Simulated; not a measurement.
# Au8Al2C6, r2SCAN: a self-consistent calculation at fixed positions

Program: an electronic-structure code (development build), plane waves with its own PAW datasets. The cell is a known structure type with other elements put in, at an estimated volume, with no exact symmetry. It was generated, and needn't be a real material.

## Input

Lengths are in Å, energies in eV and positions fractional. Keys for the starting density, mixing and convergence are left out.

```yaml
crystal:
  lattice:
    - [1.5924939, 2.7489179, -0.01996083]
    - [-1.58211603, 2.74292554, -0.02027558]
    - [0.00243684, -0.17996322, 24.17079052]
  atoms:
    - { symbol: Au, position: [0.280706, 0.327103, 0.048673] }
    - { symbol: Au, position: [0.686578, 0.787489, 0.539565] }
    - { symbol: Au, position: [0.431785, 0.260467, 0.439512] }
    - { symbol: Au, position: [0.597743, 0.751093, 0.949265] }
    - { symbol: Au, position: [0.005871, 0.026348, 0.147432] }
    - { symbol: Au, position: [0.988327, 0.964824, 0.660606] }
    - { symbol: Au, position: [0.030668, 0.972044, 0.341808] }
    - { symbol: Au, position: [0.109835, 0.917692, 0.83357] }
    - { symbol: Al, position: [0.264891, 0.409273, 0.250044] }
    - { symbol: Al, position: [0.604972, 0.663016, 0.754724] }
    - { symbol: C, position: [0.648192, 0.615897, 0.109776] }
    - { symbol: C, position: [0.374533, 0.335464, 0.610084] }
    - { symbol: C, position: [0.662897, 0.702999, 0.388] }
    - { symbol: C, position: [0.394832, 0.348584, 0.892928] }
    - { symbol: C, position: [0.048082, 0.008394, 0.999039] }
    - { symbol: C, position: [0.977713, 0.090223, 0.500468] }
kpoints:
  mp_grid: { grid: [6, 7, 1], shift: [0.0, 0.0, 0.5] }
magnetization:
  spin_polarized: false
scf:
  occupations: { method: fermi_dirac, width: 0.0618 }
  lower_state_search: "off"
hamiltonian:
  pseudopotentials: { kind: paw }
  xc: r2scan
basis:
  ecutwfc: 500
```

## Result

- Free energy: -107868.7086 eV per cell, -6741.7943 eV per atom (its zero depends on the PAW datasets)
- Energy extrapolated to zero smearing: -107868.6638 eV per cell
- Valence electrons: 182
- k-points at the start of the run: 22
- Spin: not polarised

Electrons near each atom are the smooth valence density's integral over a sphere (radii in Å: Au 1.40, Al 1.40, C 1.06). The spheres may overlap, only waves up to 11 Å⁻¹ are summed, and the values aren't ionic charges.

| Atom | Electrons |
|---|---|
| Au 1 | 18.35 |
| Au 2 | 18.40 |
| Au 3 | 18.34 |
| Au 4 | 18.35 |
| Au 5 | 18.41 |
| Au 6 | 18.05 |
| Au 7 | 18.22 |
| Au 8 | 18.09 |
| Al 9 | 1.82 |
| Al 10 | 2.10 |
| C 11 | 4.02 |
| C 12 | 3.59 |
| C 13 | 3.95 |
| C 14 | 3.65 |
| C 15 | 4.02 |
| C 16 | 3.99 |

Long-wave Fourier components of the smooth valence density, as its integral over the cell times exp(-iG·r), in electrons:

| h k l | d, Å | Re | Im |
|---|---|---|---|
| 0 0 1 | 24.169 | 0.72 | -0.78 |
| 0 0 2 | 12.084 | 34.8 | 2.99 |
| 0 0 3 | 8.056 | 1.49 | -10.3 |
| 0 0 4 | 6.042 | -25.7 | -2.07 |
| 0 0 5 | 4.834 | -2.19 | 2.81 |
| 0 0 6 | 4.028 | 33.1 | 4.75 |
| 0 0 7 | 3.453 | -2.10 | 15.9 |
| 0 0 8 | 3.021 | -27.7 | -10.8 |
| 1 0 0 | 2.753 | 14.1 | -7.15 |
| 1 1 0 | 2.746 | 14.7 | 3.92 |
| 0 1 0 | 2.744 | 37.0 | 7.58 |
| 1 0 -1 | 2.737 | 3.96 | -12.1 |
| 1 0 1 | 2.733 | -0.87 | -14.7 |
| 1 1 -1 | 2.733 | -0.09 | -14.0 |

This state isn't known to be the ground state.
